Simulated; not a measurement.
# Pt3In3Tm3, a composed functional: a self-consistent calculation at fixed positions

Program: an electronic-structure code (development build), plane waves with its own PAW datasets. The cell is a known structure type with other elements put in, at an estimated volume. It was generated, and needn't be a real material.

## Input

Lengths are in Å, energies in eV and positions fractional. Keys for the starting density, mixing and convergence are left out.

```yaml
crystal:
  lattice:
    - [3.835695, 6.643617, 0.0]
    - [-3.835695, 6.643617, 0.0]
    - [0.0, 0.0, 3.906386]
  atoms:
    - { symbol: Pt, position: [0.0, 0.0, 0.5] }
    - { symbol: In, position: [0.74116, 0.25884, 0.0] }
    - { symbol: In, position: [0.25884, 0.0, 0.0] }
    - { symbol: In, position: [0.0, 0.74116, 0.0] }
    - { symbol: Tm, position: [0.40473, 0.59527, 0.5] }
    - { symbol: Tm, position: [0.59527, 0.0, 0.5] }
    - { symbol: Tm, position: [0.0, 0.40473, 0.5] }
    - { symbol: Pt, position: [0.3333, 0.3334, 0.0] }
    - { symbol: Pt, position: [0.6667, 0.6666, 0.0] }
kpoints:
  mp_grid: { grid: [3, 3, 5], shift: [0.0, 0.0, 0.5] }
magnetization:
  spin_polarized: false
scf:
  occupations: { method: fermi_dirac }
  lower_state_search: "off"
hamiltonian:
  pseudopotentials: { kind: paw }
  xc: { exchange: b88, correlation: lda }
basis:
  ecutwfc: 420
```

## Result

- Free energy: -94066.5873 eV per cell, -10451.8430 eV per atom (its zero depends on the PAW datasets)
- Energy extrapolated to zero smearing: -94066.0178 eV per cell
- Valence electrons: 162
- k-points at the start of the run: 12
- Spin: not polarised

Electrons near each atom are the smooth valence density's integral over a sphere (radii in Å: Pt 1.40, In 1.40, Tm 1.40). The spheres may overlap, only waves up to 11 Å⁻¹ are summed, and the values aren't ionic charges.

| Atom | Electrons |
|---|---|
| Pt 1 | 17.15 |
| In 2 | 11.63 |
| In 3 | 11.63 |
| In 4 | 11.63 |
| Tm 5 | 20.90 |
| Tm 6 | 20.90 |
| Tm 7 | 20.90 |
| Pt 8 | 17.07 |
| Pt 9 | 17.07 |

Long-wave Fourier components of the smooth valence density, as its integral over the cell times exp(-iG·r), in electrons:

| h k l | d, Å | Re | Im |
|---|---|---|---|
| 0 1 0 | 6.644 | -3.50 | 0.00 |
| 1 0 0 | 6.644 | -3.48 | 0.00 |
| 1 1 0 | 6.644 | -3.48 | 0.00 |
| 0 0 1 | 3.906 | -12.9 | 0.00 |
| 1 -1 0 | 3.836 | 6.55 | 17.5 |
| 1 2 0 | 3.836 | 6.55 | 17.5 |
| 2 1 0 | 3.836 | 6.55 | -17.5 |
| 0 1 1 | 3.367 | -5.84 | 0.00 |
| 0 1 -1 | 3.367 | -5.84 | 0.00 |
| 1 0 1 | 3.367 | -5.82 | 0.00 |
| 1 0 -1 | 3.367 | -5.82 | 0.00 |
| 1 1 1 | 3.367 | -5.82 | 0.00 |
| 1 1 -1 | 3.367 | -5.82 | 0.00 |
| 0 2 0 | 3.322 | 20.8 | 0.00 |

This state isn't known to be the ground state.
